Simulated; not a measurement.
# Co2Yb2S4, PBE: a self-consistent calculation at fixed positions

Program: an electronic-structure code (development build), plane waves with its own PAW datasets. The cell is a known structure type with other elements put in, then strained and with its atoms displaced. It was generated, and needn't be a real material.

## Input

Lengths are in Å, energies in eV and positions fractional. Keys for the starting density, mixing and convergence are left out.

```yaml
crystal:
  lattice:
    - [-0.004975, 5.269495, 0.046795]
    - [5.427045, -0.004975, 0.087493]
    - [2.614631, 2.580699, -5.79128]
  atoms:
    - { symbol: Co, position: [0.492786, 0.510629, 0.003894] }
    - { symbol: Co, position: [0.218338, 0.793851, 0.519293] }
    - { symbol: Yb, position: [0.001985, 0.021945, 0.00284] }
    - { symbol: Yb, position: [0.773158, 0.230402, 0.493804] }
    - { symbol: S, position: [0.25601, 0.305748, 0.420658] }
    - { symbol: S, position: [0.011007, 0.524569, 0.925928] }
    - { symbol: S, position: [0.491332, 0.978549, 0.065512] }
    - { symbol: S, position: [0.697376, 0.725543, 0.569142] }
kpoints:
  mp_grid: { grid: [4, 4, 3], shift: [0.0, 0.5, 0.0] }
magnetization:
  spin_polarized: false
scf:
  occupations: { method: cold, width: 0.0296 }
  lower_state_search: "off"
hamiltonian:
  pseudopotentials: { kind: paw }
  xc: pbe
basis:
  ecutwfc: 420
```

## Result

- Free energy: -41455.8690 eV per cell, -5181.9836 eV per atom (its zero depends on the PAW datasets)
- Energy extrapolated to zero smearing: -41455.8697 eV per cell
- Valence electrons: 106
- k-points at the start of the run: 24
- Spin: not polarised

Electrons near each atom are the smooth valence density's integral over a sphere (radii in Å: Co 1.39, Yb 1.40, S 1.32). The spheres may overlap, only waves up to 11 Å⁻¹ are summed, and the values aren't ionic charges.

| Atom | Electrons |
|---|---|
| Co 1 | 16.15 |
| Co 2 | 16.15 |
| Yb 3 | 22.07 |
| Yb 4 | 22.12 |
| S 5 | 5.38 |
| S 6 | 5.33 |
| S 7 | 5.31 |
| S 8 | 5.30 |

Long-wave Fourier components of the smooth valence density, as its integral over the cell times exp(-iG·r), in electrons:

| h k l | d, Å | Re | Im |
|---|---|---|---|
| 0 0 1 | 5.855 | 0.24 | 0.25 |
| 0 1 0 | 4.985 | 9.51 | -5.98 |
| 0 1 1 | 4.862 | -5.84 | 1.91 |
| 1 0 0 | 4.837 | 9.49 | 3.59 |
| 1 0 1 | 4.773 | -0.65 | -3.22 |
| 1 -1 0 | 3.784 | 1.76 | 4.23 |
| 1 1 1 | 3.775 | 0.16 | -0.76 |
| 1 1 0 | 3.225 | 48.8 | -4.40 |
| 0 1 -1 | 3.219 | 4.57 | 5.47 |
| 1 -1 1 | 3.193 | 48.6 | 2.01 |
| 1 -1 -1 | 3.164 | 45.7 | 5.31 |
| 1 0 -1 | 3.163 | 0.27 | -7.62 |
| 1 1 2 | 3.123 | 49.0 | -7.86 |
| 0 1 2 | 3.121 | 17.4 | -10.8 |

This state isn't known to be the ground state.
